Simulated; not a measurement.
# VHgIr2Se4, PBE: a self-consistent calculation at fixed positions

Program: an electronic-structure code (development build), plane waves with its own PAW datasets. The cell is a known structure type with other elements put in, at an estimated volume. It was generated, and needn't be a real material.

## Input

Lengths are in Å, energies in eV and positions fractional. Keys for the starting density, mixing and convergence are left out.

```yaml
crystal:
  lattice:
    - [-3.670914, 3.670914, 3.162052]
    - [3.670914, -3.670914, 3.162052]
    - [3.670914, 3.670914, -3.162052]
  atoms:
    - { symbol: V, position: [0.5, 0.5, 0.0], spin: 2, spin_axis: [1.0, 0.0, 0.0] }
    - { symbol: Hg, position: [0.0, 0.0, 0.0] }
    - { symbol: Ir, position: [0.5, 0.0, 0.5], spin: 1, spin_axis: [-0.5, 0.86602, 0.0] }
    - { symbol: Ir, position: [0.0, 0.5, 0.5], spin: 1, spin_axis: [-0.49999, -0.86603, 0.0] }
    - { symbol: Se, position: [0.5641, 0.5641, 0.6556] }
    - { symbol: Se, position: [0.4359, 0.0915, 0.0] }
    - { symbol: Se, position: [0.9085, 0.9085, 0.3444] }
    - { symbol: Se, position: [0.0915, 0.4359, 0.0] }
kpoints:
  mp_grid: { grid: [4, 4, 4], shift: [0.0, 0.0, 0.0] }
magnetization:
  noncollinear: true
  spin_orbit: false
scf:
  occupations: { method: fermi_dirac }
hamiltonian:
  pseudopotentials: { kind: paw }
  xc: pbe
basis:
  ecutwfc: 420
```

## Result

- Free energy: -62466.4896 eV per cell, -7808.3112 eV per atom (its zero depends on the PAW datasets)
- Energy extrapolated to zero smearing: -62466.3327 eV per cell
- Valence electrons: 131
- k-points at the start of the run: 18
- Spin: spinor wavefunctions
- Total spin moment of the cell: about (0.7, 0.0, 0.0) μB

Electrons near each atom are the smooth valence density's integral over a sphere (radii in Å: V 1.40, Hg 1.40, Ir 1.40, Se 1.40). The spheres may overlap, only waves up to 11 Å⁻¹ are summed, and the values aren't ionic charges. The spin moments are the program's own, under a smooth weight round each atom that overlaps its neighbours', so an atom can show some of a neighbour's spin and they needn't add up to the total.

| Atom | Electrons | Spin moment (x, y, z), μB |
|---|---|---|
| V 1 | 12.48 | 0.82, 0.00, 0.00 |
| Hg 2 | 18.95 | 0.01, 0.00, 0.00 |
| Ir 3 | 15.44 | -0.06, 0.00, 0.00 |
| Ir 4 | 15.44 | -0.06, 0.00, 0.00 |
| Se 5 | 15.05 | -0.01, 0.00, 0.00 |
| Se 6 | 15.05 | -0.01, 0.00, 0.00 |
| Se 7 | 15.05 | -0.01, 0.00, 0.00 |
| Se 8 | 15.05 | -0.01, 0.00, 0.00 |

Long-wave Fourier components of the smooth valence density, as its integral over the cell times exp(-iG·r), in electrons:

| h k l | d, Å | Re | Im |
|---|---|---|---|
| 0 0 1 | 5.191 | 11.7 | 0.00 |
| 1 -1 0 | 5.191 | 11.7 | 0.00 |
| 0 1 0 | 4.792 | 3.50 | 0.00 |
| 0 1 -1 | 4.792 | 3.50 | 0.00 |
| 1 0 0 | 4.792 | 3.50 | 0.00 |
| 1 0 -1 | 4.792 | 3.50 | 0.00 |
| 1 -1 1 | 3.671 | 20.1 | 0.00 |
| 1 -1 -1 | 3.671 | 20.1 | 0.00 |
| 1 1 -1 | 3.162 | -1.64 | 0.00 |
| 0 1 1 | 2.914 | 4.91 | -31.1 |
| 0 1 -2 | 2.914 | 4.91 | -31.1 |
| 1 0 1 | 2.914 | 4.91 | -31.1 |
| 1 0 -2 | 2.914 | 4.91 | -31.1 |
| 1 -2 0 | 2.914 | 4.91 | -31.1 |

This state isn't known to be the ground state.
